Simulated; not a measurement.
# Ni2S2Tl, a composed functional: a self-consistent calculation at fixed positions

Program: an electronic-structure code (development build), plane waves with its own PAW datasets. The cell is strained, with displaced atoms. It was generated, and needn't be a real material.

## Input

Lengths are in Å, energies in eV and positions fractional. Keys for the starting density, mixing and convergence are left out.

```yaml
crystal:
  lattice:
    - [0.004211, 3.867468, 0.023318]
    - [3.794163, 0.004211, 0.005644]
    - [1.889683, 1.896576, -6.371084]
  atoms:
    - { symbol: Ni, position: [0.679274, 0.257418, 0.52311], spin: 2.0 }
    - { symbol: Ni, position: [0.22926, 0.748468, 0.485598], spin: 2.0 }
    - { symbol: S, position: [0.366732, 0.329819, 0.295949], spin: 0.0 }
    - { symbol: S, position: [0.698014, 0.783613, 0.656492], spin: 0.0 }
    - { symbol: Tl, position: [0.950811, 0.1178, 0.014112], spin: 0.0 }
kpoints:
  mp_grid: { grid: [5, 5, 3], shift: [0, 0, 0] }
magnetization:
  spin_polarized: true
scf:
  occupations: { method: fermi_dirac }
hamiltonian:
  pseudopotentials: { kind: paw }
  xc:
    exchange: pbe
    correlation: pbe
    exx: { coeff: 0.148, omega: 0.21 }
basis:
  ecutwfc: 420
```

## Result

- Free energy: -24927.8803 eV per cell, -4985.5761 eV per atom (its zero depends on the PAW datasets)
- Energy extrapolated to zero smearing: -24927.8382 eV per cell
- Valence electrons: 61
- k-points at the start of the run: 38
- Spin: collinear
- Total spin moment of the cell: about 1.6 μB

Electrons near each atom are the smooth valence density's integral over a sphere (radii in Å: Ni 1.38, S 1.32, Tl 1.40). The spheres may overlap, only waves up to 11 Å⁻¹ are summed, and the values aren't ionic charges. The spin moments are the program's own, from other spheres that don't overlap.

| Atom | Electrons | Spin moment, μB |
|---|---|---|
| Ni 1 | 18.48 | 0.36 |
| Ni 2 | 18.02 | 0.78 |
| S 3 | 5.50 | 0.12 |
| S 4 | 6.18 | 0.07 |
| Tl 5 | 11.17 | 0.01 |

Long-wave Fourier components of the smooth valence density, as its integral over the cell times exp(-iG·r), in electrons:

| h k l | d, Å | Re | Im |
|---|---|---|---|
| 0 0 1 | 6.385 | -26.5 | -0.68 |
| 1 0 0 | 3.714 | 0.04 | 1.93 |
| 1 0 1 | 3.689 | 5.29 | 2.29 |
| 0 1 0 | 3.640 | 4.38 | -5.24 |
| 0 1 1 | 3.634 | 4.21 | -5.02 |
| 0 0 2 | 3.193 | 30.8 | -3.89 |
| 1 0 -1 | 2.880 | 17.5 | 3.14 |
| 1 0 2 | 2.845 | 13.2 | 1.83 |
| 0 1 -1 | 2.837 | 6.64 | -6.15 |
| 0 1 2 | 2.828 | 1.08 | -4.86 |
| 1 1 1 | 2.711 | -16.2 | -10.9 |
| 1 -1 0 | 2.705 | -17.2 | -1.75 |
| 1 1 0 | 2.505 | 26.4 | 5.74 |
| 1 -1 -1 | 2.497 | 24.4 | 12.7 |

This state isn't known to be the ground state.
